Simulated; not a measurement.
# Si4Br2C4, HSE06: a self-consistent calculation at fixed positions

Program: an electronic-structure code (development build), plane waves with its own PAW datasets. The cell is a known structure type with other elements put in, at an estimated volume. It was generated, and needn't be a real material.

## Input

Lengths are in Å, energies in eV and positions fractional. Keys for the starting density, mixing and convergence are left out.

```yaml
crystal:
  lattice:
    - [5.081321, 3.147107, 0.0]
    - [5.081321, -3.147107, 0.0]
    - [0.0, 0.0, -5.55628]
  atoms:
    - { symbol: Si, position: [0.3338, 0.0278, 0.731] }
    - { symbol: Si, position: [0.6662, 0.9722, 0.231] }
    - { symbol: Si, position: [0.9722, 0.6662, 0.731] }
    - { symbol: Si, position: [0.0278, 0.3338, 0.231] }
    - { symbol: Br, position: [0.2125, 0.7875, 0.77] }
    - { symbol: Br, position: [0.7875, 0.2125, 0.27] }
    - { symbol: C, position: [0.3441, 0.0913, 0.376] }
    - { symbol: C, position: [0.6559, 0.9087, 0.876] }
    - { symbol: C, position: [0.9087, 0.6559, 0.376] }
    - { symbol: C, position: [0.0913, 0.3441, 0.876] }
kpoints:
  mp_grid: { grid: [2, 2, 2], shift: [0, 0, 0] }
magnetization:
  spin_polarized: false
scf:
  occupations: { method: methfessel_paxton, width: 0.0649 }
hamiltonian:
  pseudopotentials: { kind: paw }
  xc: hse06
total_charge: 2
basis:
  ecutwfc: 420
```

## Result

The hybrid ran on the mesh above. Its free energy and density were then corrected to a 4×4×3 mesh, by adding the change that a PBE run showed between the two meshes.

- Free energy: -9114.1383 eV per cell, -911.4138 eV per atom (its zero depends on the PAW datasets)
- Valence electrons: 44
- k-points at the start of the run: 6
- Spin: not polarised

Electrons near each atom are the smooth valence density's integral over a sphere (radii in Å: Si 1.40, Br 1.40, C 1.06). The spheres may overlap, only waves up to 11 Å⁻¹ are summed, and the values aren't ionic charges.

| Atom | Electrons |
|---|---|
| Si 1 | 4.41 |
| Si 2 | 4.41 |
| Si 3 | 4.41 |
| Si 4 | 4.41 |
| Br 5 | 6.71 |
| Br 6 | 6.71 |
| C 7 | 3.67 |
| C 8 | 3.67 |
| C 9 | 3.67 |
| C 10 | 3.67 |

Long-wave Fourier components of the smooth valence density, as its integral over the cell times exp(-iG·r), in electrons:

| h k l | d, Å | Re | Im |
|---|---|---|---|
| 0 1 0 | 5.351 | 6.69 | 0.00 |
| 1 0 0 | 5.351 | 6.69 | 0.00 |
| 1 1 0 | 5.081 | -8.60 | 0.00 |
| 0 1 1 | 3.854 | -8.74 | -0.54 |
| 0 1 -1 | 3.854 | 8.74 | -0.54 |
| 1 0 1 | 3.854 | 8.74 | 0.54 |
| 1 0 -1 | 3.854 | -8.74 | 0.54 |
| 1 -1 0 | 3.147 | -7.05 | 0.00 |
| 1 2 0 | 2.983 | -4.69 | 0.00 |
| 2 1 0 | 2.983 | -4.69 | 0.00 |
| 0 0 2 | 2.778 | -7.66 | 9.00 |
| 1 -1 1 | 2.738 | -0.91 | 6.16 |
| 1 -1 -1 | 2.738 | 0.91 | 6.16 |
| 0 2 0 | 2.675 | -3.22 | 0.00 |

This state isn't known to be the ground state.
